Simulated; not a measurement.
# Rb2TeCl6, PBE: a self-consistent calculation at fixed positions

Program: an electronic-structure code (development build), plane waves with its own PAW datasets. The cell is a known structure type with other elements put in, at an estimated volume. It was generated, and needn't be a real material.

## Input

Lengths are in Å, energies in eV and positions fractional. Keys for the starting density, mixing and convergence are left out.

```yaml
crystal:
  lattice:
    - [0.0, 5.278805, 5.278805]
    - [5.278805, 0.0, 5.278805]
    - [5.278805, 5.278805, 0.0]
  atoms:
    - { symbol: Rb, position: [0.25, 0.25, 0.25] }
    - { symbol: Rb, position: [0.75, 0.75, 0.75] }
    - { symbol: Te, position: [0.0, 0.0, 0.0] }
    - { symbol: Cl, position: [0.76, 0.24, 0.24] }
    - { symbol: Cl, position: [0.24, 0.76, 0.24] }
    - { symbol: Cl, position: [0.24, 0.76, 0.76] }
    - { symbol: Cl, position: [0.76, 0.24, 0.76] }
    - { symbol: Cl, position: [0.24, 0.24, 0.76] }
    - { symbol: Cl, position: [0.76, 0.76, 0.24] }
kpoints:
  mp_grid: { grid: [3, 3, 3], shift: [0.0, 0.0, 0.0] }
magnetization:
  spin_polarized: false
scf:
  occupations: { method: fermi_dirac }
  lower_state_search: "off"
hamiltonian:
  pseudopotentials: { kind: paw }
  xc: pbe
basis:
  ecutwfc: 420
```

## Result

- Free energy: -20003.1871 eV per cell, -2222.5763 eV per atom (its zero depends on the PAW datasets)
- Energy extrapolated to zero smearing: -20003.1871 eV per cell
- Valence electrons: 76
- k-points at the start of the run: 4
- Spin: not polarised

Electrons near each atom are the smooth valence density's integral over a sphere (radii in Å: Rb 1.40, Te 1.40, Cl 1.28). The spheres may overlap, only waves up to 11 Å⁻¹ are summed, and the values aren't ionic charges.

| Atom | Electrons |
|---|---|
| Rb 1 | 7.42 |
| Rb 2 | 7.42 |
| Te 3 | 13.87 |
| Cl 4 | 6.19 |
| Cl 5 | 6.19 |
| Cl 6 | 6.19 |
| Cl 7 | 6.19 |
| Cl 8 | 6.19 |
| Cl 9 | 6.19 |

Long-wave Fourier components of the smooth valence density, as its integral over the cell times exp(-iG·r), in electrons:

| h k l | d, Å | Re | Im |
|---|---|---|---|
| 0 0 1 | 6.095 | 15.7 | 0.00 |
| 0 1 0 | 6.095 | 15.7 | 0.00 |
| 1 0 0 | 6.095 | 15.7 | 0.00 |
| 1 1 1 | 6.095 | 15.7 | 0.00 |
| 0 1 1 | 5.279 | 11.0 | 0.00 |
| 1 0 1 | 5.279 | 11.0 | 0.00 |
| 1 1 0 | 5.279 | 11.0 | 0.00 |
| 0 1 -1 | 3.733 | 12.3 | 0.00 |
| 1 0 -1 | 3.733 | 12.3 | 0.00 |
| 1 1 2 | 3.733 | 12.3 | 0.00 |
| 1 2 1 | 3.733 | 12.3 | 0.00 |
| 1 -1 0 | 3.733 | 12.3 | 0.00 |
| 2 1 1 | 3.733 | 12.3 | 0.00 |
| 0 1 2 | 3.183 | 9.15 | 0.00 |

This state isn't known to be the ground state.
